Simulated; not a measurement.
# SiFe2V, PBEsol: a self-consistent calculation at fixed positions

Program: an electronic-structure code (development build), plane waves with its own PAW datasets. The cell is strained, with displaced atoms. It was generated, and needn't be a real material.

## Input

Lengths are in Å, energies in eV and positions fractional. Keys for the starting density, mixing and convergence are left out.

```yaml
crystal:
  lattice:
    - [-0.00089, 2.873469, 2.864237]
    - [2.804101, 0.029965, 2.833382]
    - [2.855615, 2.894128, -0.021549]
  atoms:
    - { symbol: Si, position: [0.467625, 0.510543, 0.520633] }
    - { symbol: Fe, position: [0.277173, 0.238204, 0.244441] }
    - { symbol: Fe, position: [0.743538, 0.744012, 0.752183] }
    - { symbol: V, position: [0.992836, 0.988589, 0.02204] }
kpoints:
  mp_grid: { grid: [6, 6, 5], shift: [0.5, 0.0, 0.0] }
magnetization:
  spin_polarized: false
scf:
  occupations: { method: fermi_dirac }
  lower_state_search: "off"
hamiltonian:
  pseudopotentials: { kind: paw }
  xc: pbesol
basis:
  ecutwfc: 420
```

## Result

- Free energy: -12406.4949 eV per cell, -3101.6237 eV per atom (its zero depends on the PAW datasets)
- Energy extrapolated to zero smearing: -12406.4098 eV per cell
- Valence electrons: 49
- k-points at the start of the run: 90
- Spin: not polarised

Electrons near each atom are the smooth valence density's integral over a sphere (radii in Å: Si 1.40, Fe 1.40, V 1.40). The spheres may overlap, only waves up to 11 Å⁻¹ are summed, and the values aren't ionic charges.

| Atom | Electrons |
|---|---|
| Si 1 | 3.85 |
| Fe 2 | 16.27 |
| Fe 3 | 16.25 |
| V 4 | 12.65 |

Long-wave Fourier components of the smooth valence density, as the integral over the cell of the density times exp(-iG·r), in electrons:

| h k l | d, Å | Re | Im |
|---|---|---|---|
| 0 0 1 | 3.330 | 8.08 | -1.05 |
| 1 0 0 | 3.298 | 4.98 | 0.28 |
| 1 1 1 | 3.297 | 9.07 | -0.20 |
| 0 1 0 | 3.251 | 7.91 | 0.76 |
| 1 0 1 | 2.869 | -13.3 | 0.54 |
| 1 1 0 | 2.859 | -13.3 | 1.30 |
| 0 1 1 | 2.830 | -13.3 | -2.23 |
| 1 1 2 | 2.033 | 22.7 | -0.72 |
| 1 0 -1 | 2.030 | 22.4 | -0.21 |
| 2 1 1 | 2.029 | 22.4 | -0.92 |
| 0 1 -1 | 2.022 | 22.5 | 1.95 |
| 1 -1 0 | 1.997 | 22.0 | -2.14 |
| 1 2 1 | 1.993 | 22.2 | 1.23 |
| 1 0 2 | 1.737 | 5.55 | -1.13 |

This state isn't known to be the ground state. Spin polarisation was switched off, and a magnetic state may lie much lower.
